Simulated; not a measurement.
# Si4Mn2H4, a composed functional: a self-consistent calculation at fixed positions

Program: an electronic-structure code (development build), plane waves with its own PAW datasets. The cell is a known structure type with other elements put in, at an estimated volume. It was generated, and needn't be a real material.

## Input

Lengths are in Å, energies in eV and positions fractional. Keys for the starting density, mixing and convergence are left out.

```yaml
crystal:
  lattice:
    - [0.0, 3.457719, 0.0]
    - [4.39981, -1.72886, 0.0]
    - [-0.376528, 1.72886, -7.306232]
  atoms:
    - { symbol: Si, position: [0.3509, 0.265, 0.5632] }
    - { symbol: Si, position: [0.6491, 0.735, 0.4368] }
    - { symbol: Mn, position: [0.2727, 0.9178, 0.3724] }
    - { symbol: Mn, position: [0.7273, 0.0822, 0.6276] }
    - { symbol: H, position: [0.99825, 0.67044, 0.67394] }
    - { symbol: H, position: [0.00175, 0.32956, 0.32606] }
    - { symbol: H, position: [0.18904, 0.26976, 0.89168] }
    - { symbol: H, position: [0.81096, 0.73024, 0.10832] }
    - { symbol: Si, position: [0.497, 0.8706, 0.8766] }
    - { symbol: Si, position: [0.503, 0.1294, 0.1234] }
kpoints:
  mp_grid: { grid: [3, 3, 2], shift: [0, 0, 0] }
magnetization:
  spin_polarized: false
scf:
  occupations: { method: fermi_dirac }
hamiltonian:
  pseudopotentials: { kind: paw }
  xc:
    exchange: pbe
    correlation: pbe
    exx: { coeff: 0.26, omega: 0.327 }
basis:
  ecutwfc: 420
```

## Result

The hybrid ran on the mesh above. Its free energy and density were then corrected to a 6×4×3 mesh, by adding the change that a PBE run showed between the two meshes.

- Free energy: -10386.2398 eV per cell, -1038.6240 eV per atom (its zero depends on the PAW datasets)
- Valence electrons: 50
- k-points at the start of the run: 10
- Spin: not polarised

Electrons near each atom are the smooth valence density's integral over a sphere (radii in Å: Si 1.40, Mn 1.40, H 0.66). The spheres may overlap, only waves up to 11 Å⁻¹ are summed, and the values aren't ionic charges.

| Atom | Electrons |
|---|---|
| Si 1 | 4.93 |
| Si 2 | 4.93 |
| Mn 3 | 15.95 |
| Mn 4 | 15.95 |
| H 5 | 0.46 |
| H 6 | 0.46 |
| H 7 | 0.48 |
| H 8 | 0.48 |
| Si 9 | 3.54 |
| Si 10 | 3.54 |

Long-wave Fourier components of the smooth valence density, as its integral over the cell times exp(-iG·r), in electrons:

| h k l | d, Å | Re | Im |
|---|---|---|---|
| 0 0 1 | 7.306 | -20.4 | 0.00 |
| 0 1 0 | 4.394 | 23.5 | 0.00 |
| 0 1 -1 | 3.854 | -20.2 | 0.00 |
| 0 1 1 | 3.683 | -4.40 | 0.00 |
| 0 0 2 | 3.653 | 1.34 | 0.00 |
| 1 0 0 | 3.155 | -5.23 | 0.00 |
| 1 -1 1 | 3.155 | -5.22 | 0.00 |
| 1 -1 0 | 3.130 | -12.3 | 0.00 |
| 1 0 1 | 3.130 | -12.3 | 0.00 |
| 0 1 -2 | 2.883 | 10.4 | 0.00 |
| 0 1 2 | 2.741 | -10.2 | 0.00 |
| 1 0 -1 | 2.708 | 14.5 | 0.00 |
| 1 -1 2 | 2.708 | 14.5 | 0.00 |
| 1 0 2 | 2.662 | 18.2 | 0.00 |

This state isn't known to be the ground state.
